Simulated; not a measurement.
# NdS2K, PBE: a self-consistent calculation at fixed positions

Program: an electronic-structure code (development build), plane waves with its own PAW datasets. The cell is a known structure type with other elements put in, then strained and with its atoms displaced. It was generated, and needn't be a real material.

## Input

Lengths are in Å, energies in eV and positions fractional. Keys for the starting density, mixing and convergence are left out.

```yaml
crystal:
  lattice:
    - [2.073391, 3.567748, 0.032536]
    - [-2.072476, 3.56722, 0.012446]
    - [-2.036226, 1.236149, 7.518282]
  atoms:
    - { symbol: Nd, position: [0.483859, 0.998675, 0.488432] }
    - { symbol: S, position: [0.24844, 0.494885, 0.686122] }
    - { symbol: S, position: [0.743216, 0.4688, 0.299907] }
    - { symbol: K, position: [0.990762, 0.002281, 0.97949] }
kpoints:
  mp_grid: { grid: [5, 5, 3], shift: [0.5, 0.5, 0.0] }
magnetization:
  spin_polarized: false
scf:
  occupations: { method: fermi_dirac }
  lower_state_search: "off"
hamiltonian:
  pseudopotentials: { kind: paw }
  xc: pbe
basis:
  ecutwfc: 420
```

## Result

- Free energy: -10678.5486 eV per cell, -2669.6371 eV per atom (its zero depends on the PAW datasets)
- Energy extrapolated to zero smearing: -10678.2363 eV per cell
- Valence electrons: 35
- k-points at the start of the run: 38
- Spin: not polarised

Electrons near each atom are the smooth valence density's integral over a sphere (radii in Å: Nd 1.40, S 1.32, K 1.40). The spheres may overlap, only waves up to 11 Å⁻¹ are summed, and the values aren't ionic charges.

| Atom | Electrons |
|---|---|
| Nd 1 | 11.54 |
| S 2 | 5.38 |
| S 3 | 5.38 |
| K 4 | 7.83 |

Long-wave Fourier components of the smooth valence density, as its integral over the cell times exp(-iG·r), in electrons:

| h k l | d, Å | Re | Im |
|---|---|---|---|
| 0 0 1 | 7.520 | -7.96 | -0.02 |
| 0 0 2 | 3.760 | 8.41 | 2.24 |
| 1 0 0 | 3.548 | -2.15 | -0.47 |
| 0 1 1 | 3.539 | -0.17 | 0.33 |
| 1 1 0 | 3.517 | -1.31 | -0.50 |
| 0 1 0 | 3.418 | 6.68 | -0.78 |
| 1 1 1 | 3.414 | 6.74 | 1.17 |
| 1 0 -1 | 3.402 | 7.05 | -0.07 |
| 1 0 1 | 3.046 | 16.9 | 2.47 |
| 0 1 2 | 3.022 | 15.8 | 3.12 |
| 1 1 -1 | 2.998 | 16.4 | 0.29 |
| 1 1 2 | 2.816 | 1.37 | 0.51 |
| 0 1 -1 | 2.809 | 0.69 | -0.13 |
| 1 0 -2 | 2.787 | 1.76 | -0.86 |

This state isn't known to be the ground state.
